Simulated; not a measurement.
# BrBeAs3, PBE: a self-consistent calculation at fixed positions

Program: an electronic-structure code (development build), plane waves with its own PAW datasets. The cell is a known structure type with other elements put in, then strained and with its atoms displaced. It was generated, and needn't be a real material.

## Input

Lengths are in Å, energies in eV and positions fractional. Keys for the starting density, mixing and convergence are left out.

```yaml
crystal:
  lattice:
    - [3.99578, 0.03894, -0.026295]
    - [0.03894, 3.955661, 0.059287]
    - [-0.026295, 0.059287, 4.123653]
  atoms:
    - { symbol: Br, position: [0.494118, 0.514492, 0.497473] }
    - { symbol: Be, position: [0.009836, 0.007476, 0.994594] }
    - { symbol: As, position: [0.000118, 0.008895, 0.494193] }
    - { symbol: As, position: [0.492208, 0.002028, 0.99088] }
    - { symbol: As, position: [0.990977, 0.510876, 0.985714] }
kpoints:
  mp_grid: { grid: [5, 5, 5], shift: [0.0, 0.0, 0.5] }
magnetization:
  spin_polarized: false
scf:
  occupations: { method: fermi_dirac }
hamiltonian:
  pseudopotentials: { kind: paw }
  xc: pbe
basis:
  ecutwfc: 420
```

## Result

- Free energy: -17437.2650 eV per cell, -3487.4530 eV per atom (its zero depends on the PAW datasets)
- Energy extrapolated to zero smearing: -17437.2338 eV per cell
- Valence electrons: 54
- k-points at the start of the run: 63
- Spin: not polarised

Electrons near each atom are the smooth valence density's integral over a sphere (radii in Å: Br 1.40, Be 1.31, As 1.40). The spheres may overlap, only waves up to 11 Å⁻¹ are summed, and the values aren't ionic charges.

| Atom | Electrons |
|---|---|
| Br 1 | 6.30 |
| Be 2 | 4.16 |
| As 3 | 14.37 |
| As 4 | 14.45 |
| As 5 | 14.47 |

Long-wave Fourier components of the smooth valence density, as its integral over the cell times exp(-iG·r), in electrons:

| h k l | d, Å | Re | Im |
|---|---|---|---|
| 0 0 1 | 4.122 | 8.68 | 1.28 |
| 1 0 0 | 3.995 | 8.66 | -0.15 |
| 0 1 0 | 3.954 | 8.67 | 0.32 |
| 0 1 1 | 2.897 | -6.50 | 0.22 |
| 1 0 -1 | 2.888 | -6.47 | 0.10 |
| 1 0 1 | 2.850 | -6.52 | 0.15 |
| 1 1 0 | 2.838 | -6.51 | -1.00 |
| 0 1 -1 | 2.812 | -6.35 | 1.41 |
| 1 -1 0 | 2.783 | -6.43 | -0.97 |
| 1 1 1 | 2.351 | -26.1 | -1.24 |
| 1 -1 -1 | 2.339 | -26.1 | -0.69 |
| 1 1 -1 | 2.325 | -25.8 | 1.82 |
| 1 -1 1 | 2.275 | -25.1 | -3.64 |
| 0 0 2 | 2.061 | 23.0 | 2.74 |

This state isn't known to be the ground state.
